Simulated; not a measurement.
# SmBPd3, PBE +U: a self-consistent calculation at fixed positions

Program: an electronic-structure code (development build), plane waves with its own PAW datasets. The cell is strained, with displaced atoms. It was generated, and needn't be a real material.

## Input

Lengths are in Å, energies in eV and positions fractional. Keys for the starting density, mixing and convergence are left out.

```yaml
crystal:
  lattice:
    - [4.177565, 0.005461, -0.002485]
    - [0.005461, 4.18204, -0.002217]
    - [-0.002485, -0.002217, 4.150171]
  atoms:
    - { symbol: Sm, position: [0.992044, 0.006453, 0.987567], spin: 5.0 }
    - { symbol: B, position: [0.496481, 0.4949, 0.511533] }
    - { symbol: Pd, position: [0.995779, 0.541158, 0.508311], spin: 1.0 }
    - { symbol: Pd, position: [0.507179, 0.994111, 0.504126], spin: 1.0 }
    - { symbol: Pd, position: [0.479102, 0.511034, 0.976217], spin: 1.0 }
kpoints:
  mp_grid: { grid: [4, 4, 4], shift: [0.5, 0.0, 0.5] }
magnetization:
  spin_polarized: true
scf:
  occupations: { method: gaussian, width: 0.02 }
hamiltonian:
  pseudopotentials: { kind: paw }
  xc: pbe
  hubbard:
    projectors: all-electron-ortho-atomic
    sites:
      - { species: Pd, l: d, u_eff: 1.32 }
      - { species: Sm, l: f, u_eff: 5.65 }
basis:
  ecutwfc: 420
```

## Result

- Free energy: -29318.2632 eV per cell, -5863.6526 eV per atom (its zero depends on the PAW datasets)
- Energy extrapolated to zero smearing: -29318.2626 eV per cell
- Valence electrons: 73
- k-points at the start of the run: 32
- Spin: collinear
- Total spin moment of the cell: about 6.0 μB

Electrons near each atom are the smooth valence density's integral over a sphere (radii in Å: Sm 1.40, B 1.15, Pd 1.40). The spheres may overlap, only waves up to 11 Å⁻¹ are summed, and the values aren't ionic charges. The spin moments are the program's own, from other spheres that don't overlap.

| Atom | Electrons | Spin moment, μB |
|---|---|---|
| Sm 1 | 14.05 | 5.75 |
| B 2 | 3.43 | 0.00 |
| Pd 3 | 17.68 | -0.01 |
| Pd 4 | 17.68 | -0.01 |
| Pd 5 | 17.70 | 0.01 |

Long-wave Fourier components of the smooth valence density, as its integral over the cell times exp(-iG·r), in electrons:

| h k l | d, Å | Re | Im |
|---|---|---|---|
| 0 1 0 | 4.182 | -4.33 | 4.63 |
| 1 0 0 | 4.178 | -4.70 | -0.32 |
| 0 0 1 | 4.150 | -5.01 | 4.28 |
| 1 1 0 | 2.959 | -1.21 | 3.63 |
| 1 -1 0 | 2.952 | -1.26 | 0.76 |
| 0 1 -1 | 2.947 | -1.49 | -1.45 |
| 1 0 -1 | 2.946 | -1.47 | -1.02 |
| 0 1 1 | 2.944 | -2.01 | -4.31 |
| 1 0 1 | 2.942 | -1.14 | -2.68 |
| 1 1 -1 | 2.411 | 34.2 | -2.96 |
| 1 1 1 | 2.408 | 33.7 | -0.34 |
| 1 -1 -1 | 2.405 | 33.8 | 3.08 |
| 1 -1 1 | 2.405 | 33.4 | 5.65 |
| 0 2 0 | 2.091 | 28.7 | -4.80 |

This state isn't known to be the ground state. An open f shell has many self-consistent states, and a run often ends in a higher one.
